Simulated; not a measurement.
# Sn3Ho3Ag3, PBE: a self-consistent calculation at fixed positions

Program: an electronic-structure code (development build), plane waves with its own PAW datasets. The cell is a known structure type with other elements put in, at an estimated volume. It was generated, and needn't be a real material.

## Input

Lengths are in Å, energies in eV and positions fractional. Keys for the starting density, mixing and convergence are left out.

```yaml
crystal:
  lattice:
    - [7.53225825, 0.0, 0.0]
    - [-3.76612862, 6.52312943, 0.0]
    - [0.0, 0.0, 4.4203049]
  atoms:
    - { symbol: Sn, position: [0.0, 0.0, 0.0] }
    - { symbol: Ho, position: [0.58159, 0.0, 0.0] }
    - { symbol: Ho, position: [0.41841, 0.41841, 0.0] }
    - { symbol: Ho, position: [0.0, 0.58159, 0.0] }
    - { symbol: Sn, position: [0.3333, 0.6667, 0.5] }
    - { symbol: Sn, position: [0.6667, 0.3333, 0.5] }
    - { symbol: Ag, position: [0.25011, 0.0, 0.5] }
    - { symbol: Ag, position: [0.74989, 0.74989, 0.5] }
    - { symbol: Ag, position: [0.0, 0.25011, 0.5] }
kpoints:
  mp_grid: { grid: [3, 3, 4], shift: [0.0, 0.0, 0.5] }
magnetization:
  spin_polarized: true
scf:
  occupations: { method: fermi_dirac }
hamiltonian:
  pseudopotentials: { kind: paw }
  xc: pbe
basis:
  ecutwfc: 420
```

## Result

- Free energy: -74807.3072 eV per cell, -8311.9230 eV per atom (its zero depends on the PAW datasets)
- Energy extrapolated to zero smearing: -74807.1320 eV per cell
- Valence electrons: 162
- k-points at the start of the run: 18 (the crystal's symmetry wasn't imposed)
- Spin: collinear
- Total spin moment of the cell: about 10.8 μB

Electrons near each atom are the smooth valence density's integral over a sphere (radii in Å: Sn 1.40, Ho 1.40, Ag 1.40). The spheres may overlap, only waves up to 11 Å⁻¹ are summed, and the values aren't ionic charges. The spin moments are the program's own, from other spheres that don't overlap.

| Atom | Electrons | Spin moment, μB |
|---|---|---|
| Sn 1 | 12.36 | 0.00 |
| Ho 2 | 18.83 | 3.58 |
| Ho 3 | 18.83 | 3.58 |
| Ho 4 | 18.83 | 3.58 |
| Sn 5 | 12.44 | 0.00 |
| Sn 6 | 12.44 | 0.00 |
| Ag 7 | 18.07 | 0.00 |
| Ag 8 | 18.07 | 0.00 |
| Ag 9 | 18.07 | 0.00 |

Long-wave Fourier components of the smooth valence density, as the integral over the cell of the density times exp(-iG·r), in electrons:

| h k l | d, Å | Re | Im |
|---|---|---|---|
| 0 1 0 | 6.523 | 3.34 | 0.00 |
| 1 0 0 | 6.523 | 3.35 | 0.00 |
| 1 -1 0 | 6.523 | 3.33 | 0.00 |
| 0 0 1 | 4.420 | -7.55 | 0.00 |
| 1 1 0 | 3.766 | -4.18 | -0.73 |
| 1 -2 0 | 3.766 | -4.18 | -0.73 |
| 2 -1 0 | 3.766 | -4.18 | 0.73 |
| 0 1 1 | 3.659 | -6.51 | 0.00 |
| 0 1 -1 | 3.659 | -6.51 | 0.00 |
| 1 0 1 | 3.659 | -6.51 | 0.00 |
| 1 0 -1 | 3.659 | -6.51 | 0.00 |
| 1 -1 1 | 3.659 | -6.50 | 0.00 |
| 1 -1 -1 | 3.659 | -6.50 | 0.00 |
| 0 2 0 | 3.262 | 15.5 | 0.00 |

This state isn't known to be the ground state. An open f shell has many self-consistent states, and a run often ends in a higher one.
